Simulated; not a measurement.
# Ba6In4Br4O10, PBE: a self-consistent calculation at fixed positions

Program: an electronic-structure code (development build), plane waves with its own PAW datasets. The cell is strained, with displaced atoms. It was generated, and needn't be a real material.

## Input

Lengths are in Å, energies in eV and positions fractional. Keys for the starting density, mixing and convergence are left out.

```yaml
crystal:
  lattice:
    - [-0.034405, 8.171967, 0.127834]
    - [4.157852, -0.017203, -0.021775]
    - [2.153691, -2.245805, -12.448944]
  atoms:
    - { symbol: Ba, position: [0.247963, 0.51513, 0.994897] }
    - { symbol: Ba, position: [0.759834, 0.512189, 0.997309] }
    - { symbol: Ba, position: [0.322384, 0.311476, 0.313301] }
    - { symbol: Ba, position: [0.818739, 0.339295, 0.306288] }
    - { symbol: Ba, position: [0.172241, 0.65718, 0.688641] }
    - { symbol: Ba, position: [0.658675, 0.645654, 0.692774] }
    - { symbol: In, position: [0.953368, 0.05745, 0.840246] }
    - { symbol: In, position: [0.470478, 0.087418, 0.839207] }
    - { symbol: In, position: [0.530134, 0.926249, 0.160357] }
    - { symbol: In, position: [0.047131, 0.926272, 0.160406] }
    - { symbol: Br, position: [0.888031, 0.216615, 0.593425] }
    - { symbol: Br, position: [0.398374, 0.189841, 0.593365] }
    - { symbol: Br, position: [0.611887, 0.8136, 0.41604] }
    - { symbol: Br, position: [0.10151, 0.783655, 0.407693] }
    - { symbol: O, position: [0.205169, 0.063135, 0.823424] }
    - { symbol: O, position: [0.705923, 0.118529, 0.81881] }
    - { symbol: O, position: [0.938919, 0.602576, 0.812742] }
    - { symbol: O, position: [0.45274, 0.590838, 0.820843] }
    - { symbol: O, position: [0.3038, 0.934867, 0.177463] }
    - { symbol: O, position: [0.786811, 0.90973, 0.177126] }
    - { symbol: O, position: [0.55447, 0.411065, 0.181926] }
    - { symbol: O, position: [0.039466, 0.416881, 0.181884] }
    - { symbol: O, position: [0.009849, 0.013481, 0.002199] }
    - { symbol: O, position: [0.490321, 0.011171, 0.997908] }
kpoints:
  mp_grid: { grid: [3, 5, 2], shift: [0.0, 0.0, 0.0] }
magnetization:
  spin_polarized: false
scf:
  occupations: { method: fermi_dirac }
  lower_state_search: "off"
hamiltonian:
  pseudopotentials: { kind: paw }
  xc: pbe
basis:
  ecutwfc: 420
```

## Result

- Free energy: -74917.5901 eV per cell, -3121.5663 eV per atom (its zero depends on the PAW datasets)
- Energy extrapolated to zero smearing: -74917.5901 eV per cell
- Valence electrons: 200
- k-points at the start of the run: 16
- Spin: not polarised

Electrons near each atom are the smooth valence density's integral over a sphere (radii in Å: Ba 1.40, In 1.40, Br 1.40, O 0.95). The spheres may overlap, only waves up to 11 Å⁻¹ are summed, and the values aren't ionic charges.

| Atom | Electrons |
|---|---|
| Ba 1 | 7.38 |
| Ba 2 | 7.37 |
| Ba 3 | 7.49 |
| Ba 4 | 7.53 |
| Ba 5 | 7.48 |
| Ba 6 | 7.55 |
| In 7 | 12.06 |
| In 8 | 12.07 |
| In 9 | 12.17 |
| In 10 | 11.97 |
| Br 11 | 6.19 |
| Br 12 | 6.22 |
| Br 13 | 6.19 |
| Br 14 | 6.19 |
| O 15 | 5.70 |
| O 16 | 5.79 |
| O 17 | 5.73 |
| O 18 | 5.73 |
| O 19 | 5.79 |
| O 20 | 5.70 |
| O 21 | 5.73 |
| O 22 | 5.72 |
| O 23 | 5.77 |
| O 24 | 5.75 |

Long-wave Fourier components of the smooth valence density, as its integral over the cell times exp(-iG·r), in electrons:

| h k l | d, Å | Re | Im |
|---|---|---|---|
| 0 0 1 | 12.401 | 41.2 | 0.92 |
| 1 0 0 | 8.020 | -1.36 | 0.88 |
| 1 0 -1 | 7.416 | 1.79 | 0.23 |
| 1 0 1 | 6.212 | -1.19 | -1.29 |
| 0 0 2 | 6.200 | -34.4 | 0.16 |
| 1 0 -2 | 5.438 | 2.01 | -1.94 |
| 1 0 2 | 4.504 | -0.27 | -1.46 |
| 0 0 3 | 4.134 | -34.5 | 0.08 |
| 0 1 1 | 4.107 | 22.8 | -1.28 |
| 0 1 0 | 4.093 | 27.4 | -0.64 |
| 2 0 -1 | 4.050 | 25.9 | 0.62 |
| 2 0 0 | 4.010 | 23.6 | 0.20 |
| 1 0 -3 | 4.001 | 1.29 | -1.87 |
| 0 1 2 | 3.730 | 8.18 | 1.14 |

This state isn't known to be the ground state.
